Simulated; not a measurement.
# TbH2Co3, PBE: a self-consistent calculation at fixed positions

Program: an electronic-structure code (development build), plane waves with its own PAW datasets. The cell is a known structure type with other elements put in, at an estimated volume. It was generated, and needn't be a real material.

## Input

Lengths are in Å, energies in eV and positions fractional. Keys for the starting density, mixing and convergence are left out.

```yaml
crystal:
  lattice:
    - [5.00646691, 0.0, 0.0]
    - [-2.50323346, 4.33573179, 0.0]
    - [0.0, 0.0, 2.98523477]
  atoms:
    - { symbol: Tb, position: [0.0, 0.0, 0.0], spin: 6.0 }
    - { symbol: H, position: [0.3333, 0.6667, 0.0] }
    - { symbol: H, position: [0.6666, 0.3333, 0.0] }
    - { symbol: Co, position: [0.5, 0.0, 0.5], spin: 3.0 }
    - { symbol: Co, position: [0.5, 0.5, 0.5], spin: 3.0 }
    - { symbol: Co, position: [0.0, 0.5, 0.5], spin: 3.0 }
kpoints:
  mp_grid: { grid: [4, 4, 6], shift: [0.0, 0.0, 0.5] }
magnetization:
  spin_polarized: true
scf:
  occupations: { method: fermi_dirac, width: 0.0214 }
hamiltonian:
  pseudopotentials: { kind: paw }
  xc: pbe
basis:
  ecutwfc: 420
```

## Result

- Free energy: -25353.0230 eV per cell, -4225.5038 eV per atom (its zero depends on the PAW datasets)
- Energy extrapolated to zero smearing: -25353.0138 eV per cell
- Valence electrons: 72
- k-points at the start of the run: 21
- Spin: collinear
- Total spin moment of the cell: about 8.3 μB

Electrons near each atom are the smooth valence density's integral over a sphere (radii in Å: Tb 1.40, H 0.66, Co 1.39). The spheres may overlap, only waves up to 11 Å⁻¹ are summed, and the values aren't ionic charges. The spin moments are the program's own, from other spheres that don't overlap.

| Atom | Electrons | Spin moment, μB |
|---|---|---|
| Tb 1 | 16.85 | 5.79 |
| H 2 | 0.57 | -0.02 |
| H 3 | 0.57 | -0.02 |
| Co 4 | 16.76 | 0.88 |
| Co 5 | 16.76 | 0.88 |
| Co 6 | 16.76 | 0.88 |

Long-wave Fourier components of the smooth valence density, as its integral over the cell times exp(-iG·r), in electrons:

| h k l | d, Å | Re | Im |
|---|---|---|---|
| 0 1 0 | 4.336 | -0.83 | 0.00 |
| 1 -1 0 | 4.336 | -0.83 | 0.00 |
| 1 0 0 | 4.336 | -0.83 | 0.00 |
| 0 0 1 | 2.985 | -25.1 | 0.00 |
| 1 -2 0 | 2.503 | -0.54 | 0.00 |
| 1 1 0 | 2.503 | -0.54 | 0.00 |
| 2 -1 0 | 2.503 | -0.54 | 0.00 |
| 0 1 1 | 2.459 | 20.3 | 0.00 |
| 0 1 -1 | 2.459 | 20.3 | 0.00 |
| 1 0 1 | 2.459 | 20.3 | 0.00 |
| 1 0 -1 | 2.459 | 20.3 | 0.00 |
| 1 -1 1 | 2.459 | 20.3 | 0.00 |
| 1 -1 -1 | 2.459 | 20.3 | 0.00 |
| 0 2 0 | 2.168 | 38.5 | 0.00 |

This state isn't known to be the ground state. An open f shell has many self-consistent states, and a run often ends in a higher one.
